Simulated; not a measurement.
# Sr4Cu6S4O4, r2SCAN: a self-consistent calculation at fixed positions

Program: an electronic-structure code (development build), plane waves with its own PAW datasets. The cell is strained, with displaced atoms. It was generated, and needn't be a real material.

## Input

Lengths are in Å, energies in eV and positions fractional. Keys for the starting density, mixing and convergence are left out.

```yaml
crystal:
  lattice:
    - [0.022156, 7.965196, -0.024271]
    - [3.961549, 0.011078, 0.003779]
    - [1.977533, 2.025037, -9.185675]
  atoms:
    - { symbol: Sr, position: [0.301589, 0.608463, 0.837113], spin: 0.0 }
    - { symbol: Sr, position: [0.795179, 0.576992, 0.819386], spin: 0.0 }
    - { symbol: Sr, position: [0.16812, 0.387306, 0.189347], spin: 0.0 }
    - { symbol: Sr, position: [0.715842, 0.475072, 0.171815], spin: 0.0 }
    - { symbol: Cu, position: [0.020969, 0.95075, 0.998936], spin: 1.0 }
    - { symbol: Cu, position: [0.529633, 0.059087, 0.988693], spin: -1.0 }
    - { symbol: S, position: [0.084074, 0.133268, 0.652149], spin: 0.0 }
    - { symbol: S, position: [0.553219, 0.184705, 0.666367], spin: 0.0 }
    - { symbol: S, position: [0.394517, 0.807049, 0.350073], spin: 0.0 }
    - { symbol: S, position: [0.927218, 0.79036, 0.353573], spin: 0.0 }
    - { symbol: Cu, position: [0.151237, 0.753486, 0.51172], spin: 1.0 }
    - { symbol: Cu, position: [0.637838, 0.745077, 0.512946], spin: -1.0 }
    - { symbol: Cu, position: [0.370371, 0.203694, 0.497565], spin: 1.0 }
    - { symbol: Cu, position: [0.871391, 0.174611, 0.517729], spin: -1.0 }
    - { symbol: O, position: [0.979994, 0.501006, 0.016661], spin: 0.0 }
    - { symbol: O, position: [0.490477, 0.530396, 0.007178], spin: 0.0 }
    - { symbol: O, position: [0.231381, 0.964314, 0.02881], spin: 0.0 }
    - { symbol: O, position: [0.774288, 0.991143, 0.009795], spin: 0.0 }
kpoints:
  mp_grid: { grid: [3, 5, 2], shift: [0.0, 0.5, 0.5] }
magnetization:
  spin_polarized: true
scf:
  occupations: { method: cold, width: 0.0534 }
hamiltonian:
  pseudopotentials: { kind: paw }
  xc: r2scan
basis:
  ecutwfc: 500
```

## Result

- Free energy: -59919.9317 eV per cell, -3328.8851 eV per atom (its zero depends on the PAW datasets)
- Energy extrapolated to zero smearing: -59919.9322 eV per cell
- Valence electrons: 202
- k-points at the start of the run: 15
- Spin: collinear

Electrons near each atom are the smooth valence density's integral over a sphere (radii in Å: Sr 1.40, Cu 1.40, S 1.32, O 0.95). The spheres may overlap, only waves up to 11 Å⁻¹ are summed, and the values aren't ionic charges. The spin moments are the program's own, from other spheres that don't overlap.

| Atom | Electrons | Spin moment, μB |
|---|---|---|
| Sr 1 | 8.10 | 0.00 |
| Sr 2 | 8.05 | 0.00 |
| Sr 3 | 8.13 | 0.00 |
| Sr 4 | 8.21 | 0.00 |
| Cu 5 | 19.66 | -0.05 |
| Cu 6 | 18.70 | -0.30 |
| S 7 | 5.51 | -0.03 |
| S 8 | 5.43 | -0.01 |
| S 9 | 5.47 | -0.04 |
| S 10 | 5.44 | -0.01 |
| Cu 11 | 18.85 | -0.07 |
| Cu 12 | 18.45 | -0.01 |
| Cu 13 | 18.65 | -0.07 |
| Cu 14 | 18.55 | -0.02 |
| O 15 | 5.76 | -0.01 |
| O 16 | 5.69 | -0.07 |
| O 17 | 5.74 | -0.04 |
| O 18 | 5.73 | -0.04 |

Long-wave Fourier components of the smooth valence density, as its integral over the cell times exp(-iG·r), in electrons:

| h k l | d, Å | Re | Im |
|---|---|---|---|
| 0 0 1 | 9.181 | -9.80 | 3.64 |
| 1 0 0 | 7.774 | 2.75 | -0.57 |
| 1 0 1 | 6.695 | -0.12 | 0.41 |
| 1 0 -1 | 5.383 | 5.07 | 7.08 |
| 0 0 2 | 4.591 | 98.4 | -8.69 |
| 1 0 2 | 4.394 | 2.76 | -6.66 |
| 2 0 1 | 3.897 | 25.3 | -7.97 |
| 2 0 0 | 3.887 | 10.5 | -6.43 |
| 0 1 0 | 3.874 | 27.6 | 6.63 |
| 0 1 1 | 3.871 | 5.68 | 3.06 |
| 1 0 -2 | 3.623 | -3.88 | 6.16 |
| 1 1 1 | 3.539 | -0.96 | 12.0 |
| 1 -1 0 | 3.524 | 2.34 | -9.93 |
| 1 1 0 | 3.413 | 4.97 | 6.64 |

This state isn't known to be the ground state.
